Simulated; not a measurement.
# Ru4Nd2, r2SCAN: a self-consistent calculation at fixed positions

Program: an electronic-structure code (development build), plane waves with its own PAW datasets. The cell matches entry 1539330 of the Crystallography Open Database, at 0.990 times its volume per atom.

## Input

Lengths are in Å, energies in eV and positions fractional. Keys for the starting density, mixing and convergence are left out.

```yaml
crystal:
  lattice:
    - [0.0, 3.80606821, 3.80606821]
    - [3.80606821, 0.0, 3.80606821]
    - [3.80606821, 3.80606821, 0.0]
  atoms:
    - { symbol: Ru, position: [0.625, 0.625, 0.625] }
    - { symbol: Ru, position: [0.125, 0.625, 0.625] }
    - { symbol: Ru, position: [0.625, 0.625, 0.125] }
    - { symbol: Ru, position: [0.625, 0.125, 0.625] }
    - { symbol: Nd, position: [0.0, 0.0, 0.0] }
    - { symbol: Nd, position: [0.25, 0.25, 0.25] }
kpoints:
  mp_grid: { grid: [4, 4, 4], shift: [0.0, 0.0, 0.0] }
magnetization:
  spin_polarized: false
scf:
  occupations: { method: fermi_dirac }
  lower_state_search: standard
hamiltonian:
  pseudopotentials: { kind: paw }
  xc: r2scan
basis:
  ecutwfc: 500
```

## Result

- Free energy: -38249.1809 eV per cell, -6374.8635 eV per atom (its zero depends on the PAW datasets)
- Energy extrapolated to zero smearing: -38248.8159 eV per cell
- Valence electrons: 92
- k-points at the start of the run: 36 (the crystal's symmetry wasn't imposed)
- Spin: not polarised

Electrons near each atom are the smooth valence density's integral over a sphere (radii in Å: Ru 1.40, Nd 1.40). The spheres may overlap, only waves up to 11 Å⁻¹ are summed, and the values aren't ionic charges.

| Atom | Electrons |
|---|---|
| Ru 1 | 15.22 |
| Ru 2 | 15.22 |
| Ru 3 | 15.22 |
| Ru 4 | 15.23 |
| Nd 5 | 11.64 |
| Nd 6 | 11.64 |

Long-wave Fourier components of the smooth valence density, as its integral over the cell times exp(-iG·r), in electrons:

| h k l | d, Å | Re | Im |
|---|---|---|---|
| 0 0 1 | 4.395 | -8.22 | 8.22 |
| 0 1 0 | 4.395 | -8.21 | 8.21 |
| 1 0 0 | 4.395 | -8.22 | 8.22 |
| 1 1 1 | 4.395 | -8.22 | -8.22 |
| 0 1 -1 | 2.691 | 11.0 | 0.00 |
| 1 0 -1 | 2.691 | 11.0 | 0.00 |
| 1 1 2 | 2.691 | 11.0 | 0.00 |
| 1 2 1 | 2.691 | 11.0 | 0.00 |
| 1 -1 0 | 2.691 | 11.0 | 0.00 |
| 2 1 1 | 2.691 | 11.0 | 0.00 |
| 0 1 2 | 2.295 | 14.3 | 14.3 |
| 0 2 1 | 2.295 | 14.3 | 14.3 |
| 1 0 2 | 2.295 | 14.3 | 14.3 |
| 1 1 -1 | 2.295 | 14.3 | -14.3 |

This state isn't known to be the ground state.
